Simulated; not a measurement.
# BiI, a composed functional: a self-consistent calculation at fixed positions

Program: an electronic-structure code (development build), plane waves with its own PAW datasets. The cell is a known structure type with other elements put in, then strained and with its atoms displaced. It was generated, and needn't be a real material.

## Input

Lengths are in Å, energies in eV and positions fractional. Keys for the starting density, mixing and convergence are left out.

```yaml
crystal:
  lattice:
    - [4.154218, 0.026757, 0.105643]
    - [0.026757, 4.183912, -0.033389]
    - [0.105643, -0.033389, 4.101058]
  atoms:
    - { symbol: Bi, position: [0.995447, 0.021913, 0.024765] }
    - { symbol: I, position: [0.497577, 0.493265, 0.505231] }
kpoints:
  mp_grid: { grid: [4, 4, 5], shift: [0.0, 0.0, 0.5] }
magnetization:
  spin_polarized: false
scf:
  occupations: { method: gaussian, width: 0.0432 }
  lower_state_search: "off"
hamiltonian:
  pseudopotentials: { kind: paw }
  xc:
    exchange: { pbe: { weight: 1.0, kappa: 1.165, mu: 0.1767 } }
    correlation: lda
basis:
  ecutwfc: 420
```

## Result

- Free energy: -19963.4379 eV per cell, -9981.7190 eV per atom (its zero depends on the PAW datasets)
- Energy extrapolated to zero smearing: -19963.4358 eV per cell
- Valence electrons: 32
- k-points at the start of the run: 42
- Spin: not polarised

Electrons near each atom are the smooth valence density's integral over a sphere (radii in Å: Bi 1.40, I 1.40). The spheres may overlap, only waves up to 11 Å⁻¹ are summed, and the values aren't ionic charges.

| Atom | Electrons |
|---|---|
| Bi 1 | 12.64 |
| I 2 | 15.04 |

Long-wave Fourier components of the smooth valence density, as the integral over the cell of the density times exp(-iG·r), in electrons:

| h k l | d, Å | Re | Im |
|---|---|---|---|
| 0 1 0 | 4.183 | -2.43 | -1.96 |
| 1 0 0 | 4.150 | -2.34 | 0.10 |
| 0 0 1 | 4.097 | -2.44 | -1.17 |
| 1 0 1 | 2.993 | 17.8 | -1.17 |
| 1 1 0 | 2.966 | 17.7 | -0.27 |
| 0 1 -1 | 2.951 | 17.6 | 0.89 |
| 1 -1 0 | 2.926 | 17.4 | 0.99 |
| 0 1 1 | 2.903 | 17.1 | -2.10 |
| 1 0 -1 | 2.843 | 16.9 | 1.82 |
| 1 -1 1 | 2.437 | -2.14 | 0.56 |
| 1 1 1 | 2.431 | -2.35 | -1.80 |
| 1 1 -1 | 2.375 | -2.10 | -0.45 |
| 1 -1 -1 | 2.329 | -2.41 | 1.76 |
| 0 2 0 | 2.092 | 11.4 | -0.71 |

This state isn't known to be the ground state.
